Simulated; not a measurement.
# YBiFe2O5, PBE: a self-consistent calculation at fixed positions

Program: an electronic-structure code (development build), plane waves with its own PAW datasets. The cell is a known structure type with other elements put in, then strained and with its atoms displaced. It was generated, and needn't be a real material.

## Input

Lengths are in Å, energies in eV and positions fractional. Keys for the starting density, mixing and convergence are left out.

```yaml
crystal:
  lattice:
    - [3.824567, 0.080072, -0.075286]
    - [0.079668, 3.964868, -0.028011]
    - [-0.144803, -0.054149, 7.919539]
  atoms:
    - { symbol: "Y", position: [0.984305, 0.074846, 0.469062] }
    - { symbol: Bi, position: [0.078968, 0.065391, 0.007855] }
    - { symbol: Fe, position: [0.494524, 0.47784, 0.263597] }
    - { symbol: Fe, position: [0.520736, 0.485252, 0.754512] }
    - { symbol: O, position: [0.588898, 0.435063, 0.993876] }
    - { symbol: O, position: [0.533208, 0.049305, 0.284364] }
    - { symbol: O, position: [0.469944, 0.038582, 0.694023] }
    - { symbol: O, position: [0.023842, 0.47747, 0.291359] }
    - { symbol: O, position: [0.064438, 0.504978, 0.703674] }
kpoints:
  mp_grid: { grid: [5, 5, 3], shift: [0.5, 0.5, 0.0] }
magnetization:
  spin_polarized: false
scf:
  occupations: { method: fermi_dirac, width: 0.0293 }
  lower_state_search: "off"
hamiltonian:
  pseudopotentials: { kind: paw }
  xc: pbe
basis:
  ecutwfc: 420
```

## Result

- Free energy: -28041.6427 eV per cell, -3115.7381 eV per atom (its zero depends on the PAW datasets)
- Energy extrapolated to zero smearing: -28041.6236 eV per cell
- Valence electrons: 88
- k-points at the start of the run: 38
- Spin: not polarised

Electrons near each atom are the smooth valence density's integral over a sphere (radii in Å: Y 1.40, Bi 1.40, Fe 1.40, O 0.95). The spheres may overlap, only waves up to 11 Å⁻¹ are summed, and the values aren't ionic charges.

| Atom | Electrons |
|---|---|
| Y 1 | 8.90 |
| Bi 2 | 12.51 |
| Fe 3 | 16.74 |
| Fe 4 | 16.51 |
| O 5 | 5.58 |
| O 6 | 5.75 |
| O 7 | 5.60 |
| O 8 | 5.73 |
| O 9 | 5.63 |

Long-wave Fourier components of the smooth valence density, as its integral over the cell times exp(-iG·r), in electrons:

| h k l | d, Å | Re | Im |
|---|---|---|---|
| 0 0 1 | 7.915 | 2.44 | -2.47 |
| 0 1 0 | 3.962 | -15.5 | -15.4 |
| 0 0 2 | 3.957 | -21.7 | 3.47 |
| 1 0 0 | 3.820 | -14.8 | -2.71 |
| 0 1 -1 | 3.561 | 1.59 | -0.01 |
| 0 1 1 | 3.525 | -3.25 | -3.51 |
| 1 0 -1 | 3.492 | -2.11 | 0.39 |
| 1 0 1 | 3.391 | -0.53 | -3.12 |
| 0 1 -2 | 2.818 | 27.4 | 0.86 |
| 1 1 0 | 2.808 | 18.8 | -2.39 |
| 1 0 -2 | 2.801 | 31.0 | 0.64 |
| 0 1 2 | 2.782 | 29.7 | -4.22 |
| 1 0 2 | 2.698 | 25.7 | -0.72 |
| 1 -1 0 | 2.696 | 18.4 | -4.45 |

This state isn't known to be the ground state.
